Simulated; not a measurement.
# KIn3Ga2Se8, a composed functional: a self-consistent calculation at fixed positions

Program: an electronic-structure code (development build), plane waves with its own PAW datasets. The cell is a known structure type with other elements put in, at an estimated volume. It was generated, and needn't be a real material.

## Input

Lengths are in Å, energies in eV and positions fractional. Keys for the starting density, mixing and convergence are left out.

```yaml
crystal:
  lattice:
    - [4.059592, 7.03142, 0.0]
    - [-4.059592, 7.03142, 0.0]
    - [0.0, 0.0, 6.538401]
  atoms:
    - { symbol: K, position: [0.0, 0.0, 0.5] }
    - { symbol: In, position: [0.5, 0.5, 0.0] }
    - { symbol: In, position: [0.0, 0.5, 0.0] }
    - { symbol: In, position: [0.5, 0.0, 0.0] }
    - { symbol: Ga, position: [0.66667, 0.66666, 0.5976] }
    - { symbol: Ga, position: [0.33333, 0.33334, 0.4024] }
    - { symbol: Se, position: [0.66667, 0.66666, 0.2346] }
    - { symbol: Se, position: [0.33333, 0.33334, 0.7654] }
    - { symbol: Se, position: [0.82064, 0.35872, 0.7614] }
    - { symbol: Se, position: [0.82064, 0.82064, 0.7614] }
    - { symbol: Se, position: [0.35872, 0.82064, 0.7614] }
    - { symbol: Se, position: [0.17936, 0.64128, 0.2386] }
    - { symbol: Se, position: [0.64128, 0.17936, 0.2386] }
    - { symbol: Se, position: [0.17936, 0.17936, 0.2386] }
kpoints:
  mp_grid: { grid: [3, 3, 3], shift: [0.0, 0.0, 0.0] }
magnetization:
  spin_polarized: false
scf:
  occupations: { method: gaussian, width: 0.0966 }
  lower_state_search: "off"
hamiltonian:
  pseudopotentials: { kind: paw }
  xc: { exchange: b88, correlation: lyp }
basis:
  ecutwfc: 420
```

## Result

- Free energy: -69820.5192 eV per cell, -4987.1799 eV per atom (its zero depends on the PAW datasets)
- Energy extrapolated to zero smearing: -69820.5192 eV per cell
- Valence electrons: 202
- k-points at the start of the run: 7
- Spin: not polarised

Electrons near each atom are the smooth valence density's integral over a sphere (radii in Å: K 1.40, In 1.40, Ga 1.40, Se 1.40). The spheres may overlap, only waves up to 11 Å⁻¹ are summed, and the values aren't ionic charges.

| Atom | Electrons |
|---|---|
| K 1 | 7.94 |
| In 2 | 11.37 |
| In 3 | 11.37 |
| In 4 | 11.37 |
| Ga 5 | 12.23 |
| Ga 6 | 12.23 |
| Se 7 | 15.10 |
| Se 8 | 15.10 |
| Se 9 | 15.09 |
| Se 10 | 15.09 |
| Se 11 | 15.09 |
| Se 12 | 15.09 |
| Se 13 | 15.09 |
| Se 14 | 15.09 |

Long-wave Fourier components of the smooth valence density, as its integral over the cell times exp(-iG·r), in electrons:

| h k l | d, Å | Re | Im |
|---|---|---|---|
| 0 1 0 | 7.031 | -23.5 | 0.00 |
| 1 0 0 | 7.031 | -23.5 | 0.00 |
| 1 1 0 | 7.031 | -23.5 | 0.00 |
| 0 0 1 | 6.538 | 15.9 | 0.00 |
| 0 1 1 | 4.788 | -24.4 | 0.00 |
| 0 1 -1 | 4.788 | 6.50 | 0.00 |
| 1 0 1 | 4.788 | -24.4 | 0.00 |
| 1 0 -1 | 4.788 | 6.50 | 0.00 |
| 1 1 1 | 4.788 | 6.50 | 0.00 |
| 1 1 -1 | 4.788 | -24.4 | 0.00 |
| 1 2 0 | 4.060 | 19.1 | 0.00 |
| 1 -1 0 | 4.060 | 19.1 | 0.00 |
| 2 1 0 | 4.060 | 19.1 | 0.00 |
| 0 2 0 | 3.516 | -25.7 | 0.00 |

This state isn't known to be the ground state.
